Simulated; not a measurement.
# SrY2Bi2, PBEsol: a self-consistent calculation at fixed positions

Program: an electronic-structure code (development build), plane waves with its own PAW datasets. The cell is a known structure type with other elements put in, at an estimated volume, with no exact symmetry. It was generated, and needn't be a real material.

## Input

Lengths are in Å, energies in eV and positions fractional. Keys for the starting density, mixing and convergence are left out.

```yaml
crystal:
  lattice:
    - [2.43757387, 4.20058235, -0.01497078]
    - [-2.41503592, 4.18757027, -0.03597032]
    - [0.03488193, -0.04885354, 7.97357212]
  atoms:
    - { symbol: Sr, position: [0.015936, 0.955875, 0.02178] }
    - { symbol: "Y", position: [0.387051, 0.235027, 0.610712] }
    - { symbol: "Y", position: [0.707404, 0.627309, 0.367148] }
    - { symbol: Bi, position: [0.258226, 0.361102, 0.205669] }
    - { symbol: Bi, position: [0.651956, 0.633226, 0.684027] }
kpoints:
  mp_grid: { grid: [4, 4, 3], shift: [0.5, 0.5, 0.5] }
magnetization:
  spin_polarized: false
scf:
  occupations: { method: fermi_dirac }
  lower_state_search: "off"
hamiltonian:
  pseudopotentials: { kind: paw }
  xc: pbesol
basis:
  ecutwfc: 420
```

## Result

- Free energy: -35566.3034 eV per cell, -7113.2607 eV per atom (its zero depends on the PAW datasets)
- Energy extrapolated to zero smearing: -35566.2163 eV per cell
- Valence electrons: 62
- k-points at the start of the run: 24
- Spin: not polarised

Electrons near each atom are the smooth valence density's integral over a sphere (radii in Å: Sr 1.40, Y 1.40, Bi 1.40). The spheres may overlap, only waves up to 11 Å⁻¹ are summed, and the values aren't ionic charges.

| Atom | Electrons |
|---|---|
| Sr 1 | 8.08 |
| Y 2 | 9.10 |
| Y 3 | 9.21 |
| Bi 4 | 13.20 |
| Bi 5 | 13.35 |

Long-wave Fourier components of the smooth valence density, as its integral over the cell times exp(-iG·r), in electrons:

| h k l | d, Å | Re | Im |
|---|---|---|---|
| 0 0 1 | 7.973 | -7.09 | -2.84 |
| 1 0 0 | 4.210 | -7.72 | -0.26 |
| 1 1 0 | 4.194 | -12.7 | -3.24 |
| 0 1 0 | 4.190 | -12.2 | -0.46 |
| 0 0 2 | 3.986 | -9.09 | -14.6 |
| 1 1 -1 | 3.731 | 2.11 | 3.40 |
| 0 1 -1 | 3.730 | 14.9 | -4.67 |
| 1 0 1 | 3.725 | 3.35 | -14.9 |
| 1 0 -1 | 3.721 | 22.1 | -0.02 |
| 1 1 1 | 3.693 | 18.4 | 10.5 |
| 0 1 1 | 3.688 | 2.85 | 1.43 |
| 0 1 -2 | 2.908 | 19.4 | -0.18 |
| 1 1 -2 | 2.907 | 4.41 | -1.65 |
| 1 0 2 | 2.897 | -0.72 | 5.56 |

This state isn't known to be the ground state.
